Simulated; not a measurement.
# Sn2F4, r2SCAN: a self-consistent calculation at fixed positions

Program: an electronic-structure code (development build), plane waves with its own PAW datasets. The cell is a known structure type with other elements put in, at an estimated volume. It was generated, and needn't be a real material.

## Input

Lengths are in Å, energies in eV and positions fractional. Keys for the starting density, mixing and convergence are left out.

```yaml
crystal:
  lattice:
    - [4.956905, 0.0, 0.0]
    - [0.0, 4.956905, 0.0]
    - [0.0, 0.0, 3.224526]
  atoms:
    - { symbol: Sn, position: [0.0, 0.0, 0.0] }
    - { symbol: Sn, position: [0.5, 0.5, 0.5] }
    - { symbol: F, position: [0.307, 0.307, 0.0] }
    - { symbol: F, position: [0.193, 0.807, 0.5] }
    - { symbol: F, position: [0.693, 0.693, 0.0] }
    - { symbol: F, position: [0.807, 0.193, 0.5] }
kpoints:
  mp_grid: { grid: [4, 4, 6], shift: [0.0, 0.0, 0.5] }
magnetization:
  spin_polarized: false
scf:
  occupations: { method: fermi_dirac, width: 0.0357 }
  lower_state_search: "off"
hamiltonian:
  pseudopotentials: { kind: paw }
  xc: r2scan
basis:
  ecutwfc: 500
```

## Result

- Free energy: -15313.2373 eV per cell, -2552.2062 eV per atom (its zero depends on the PAW datasets)
- Energy extrapolated to zero smearing: -15313.2373 eV per cell
- Valence electrons: 56
- k-points at the start of the run: 18
- Spin: not polarised

Electrons near each atom are the smooth valence density's integral over a sphere (radii in Å: Sn 1.40, F 0.96). The spheres may overlap, only waves up to 11 Å⁻¹ are summed, and the values aren't ionic charges.

| Atom | Electrons |
|---|---|
| Sn 1 | 12.59 |
| Sn 2 | 12.59 |
| F 3 | 6.85 |
| F 4 | 6.85 |
| F 5 | 6.85 |
| F 6 | 6.85 |

Long-wave Fourier components of the smooth valence density, as its integral over the cell times exp(-iG·r), in electrons:

| h k l | d, Å | Re | Im |
|---|---|---|---|
| 1 1 0 | 3.505 | 21.2 | 0.00 |
| 1 -1 0 | 3.505 | 21.2 | 0.00 |
| 0 1 1 | 2.703 | 7.67 | 0.00 |
| 0 1 -1 | 2.703 | 7.67 | 0.00 |
| 1 0 1 | 2.703 | 7.67 | 0.00 |
| 1 0 -1 | 2.703 | 7.67 | 0.00 |
| 0 2 0 | 2.478 | -0.98 | 0.00 |
| 2 0 0 | 2.478 | -0.98 | 0.00 |
| 1 1 1 | 2.373 | -16.6 | 0.00 |
| 1 1 -1 | 2.373 | -16.6 | 0.00 |
| 1 -1 1 | 2.373 | 16.6 | 0.00 |
| 1 -1 -1 | 2.373 | 16.6 | 0.00 |
| 1 2 0 | 2.217 | 11.0 | 0.00 |
| 1 -2 0 | 2.217 | -11.0 | 0.00 |

This state isn't known to be the ground state.
